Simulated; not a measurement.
# SbO2Tb2, r2SCAN with spin-orbit coupling: a self-consistent calculation at fixed positions

Program: an electronic-structure code (development build), plane waves with its own PAW datasets. The cell is a known structure type with other elements put in, at an estimated volume. It was generated, and needn't be a real material.

## Input

Lengths are in Å, energies in eV and positions fractional. Keys for the starting density, mixing and convergence are left out.

```yaml
crystal:
  lattice:
    - [0.0, 3.975359, 0.0]
    - [3.975359, 0.0, 0.0]
    - [1.98768, 1.98768, -6.785954]
  atoms:
    - { symbol: Sb, position: [0.0, 0.0, 0.0] }
    - { symbol: O, position: [0.25, 0.75, 0.5] }
    - { symbol: O, position: [0.75, 0.25, 0.5] }
    - { symbol: Tb, position: [0.344, 0.344, 0.312], spin: 6, spin_axis: [0.27061, 0.27061, -0.92387] }
    - { symbol: Tb, position: [0.656, 0.656, 0.688], spin: 6, spin_axis: [0.27061, 0.27061, -0.92387] }
kpoints:
  mp_grid: { grid: [5, 5, 3], shift: [0.5, 0.5, 0.0] }
magnetization:
  noncollinear: true
  spin_orbit: true
scf:
  occupations: { method: fermi_dirac, width: 0.1216 }
hamiltonian:
  pseudopotentials: { kind: paw_fr }
  xc: r2scan
basis:
  ecutwfc: 500
```

## Result

- Free energy: -27508.7959 eV per cell, -5501.7592 eV per atom (its zero depends on the PAW datasets)
- Energy extrapolated to zero smearing: -27508.7277 eV per cell
- Valence electrons: 65
- k-points at the start of the run: 24
- Spin: spinor wavefunctions
- Total spin moment of the cell: about (3.2, 3.2, -10.9) μB

Electrons near each atom are the smooth valence density's integral over a sphere (radii in Å: Sb 1.40, O 0.95, Tb 1.40). The spheres may overlap, only waves up to 11 Å⁻¹ are summed, and the values aren't ionic charges. The spin moments are the program's own, under a smooth weight round each atom that overlaps its neighbours', so an atom can show some of a neighbour's spin and they needn't add up to the total.

| Atom | Electrons | Spin moment (x, y, z), μB |
|---|---|---|
| Sb 1 | 13.10 | -0.02, -0.02, 0.05 |
| O 2 | 5.69 | 0.03, 0.03, -0.11 |
| O 3 | 5.69 | 0.03, 0.03, -0.11 |
| Tb 4 | 16.61 | 1.56, 1.56, -5.32 |
| Tb 5 | 16.61 | 1.56, 1.56, -5.32 |

Long-wave Fourier components of the smooth valence density, as its integral over the cell times exp(-iG·r), in electrons:

| h k l | d, Å | Re | Im |
|---|---|---|---|
| 0 0 1 | 6.786 | -11.0 | 0.00 |
| 0 1 1 | 3.815 | -4.26 | 0.00 |
| 1 0 1 | 3.815 | -4.26 | 0.00 |
| 0 1 0 | 3.815 | -4.26 | 0.00 |
| 1 0 0 | 3.815 | -4.26 | 0.00 |
| 0 0 2 | 3.393 | 1.80 | 0.00 |
| 0 1 2 | 2.986 | 31.2 | 0.00 |
| 1 0 2 | 2.986 | 31.2 | 0.00 |
| 0 1 -1 | 2.986 | 31.2 | 0.00 |
| 1 0 -1 | 2.986 | 31.2 | 0.00 |
| 1 -1 0 | 2.811 | 21.4 | 0.00 |
| 1 1 1 | 2.811 | 21.4 | 0.00 |
| 1 1 2 | 2.597 | 8.21 | 0.00 |
| 1 -1 1 | 2.597 | 8.22 | 0.00 |

This state isn't known to be the ground state. An open f shell has many self-consistent states, and a run often ends in a higher one.
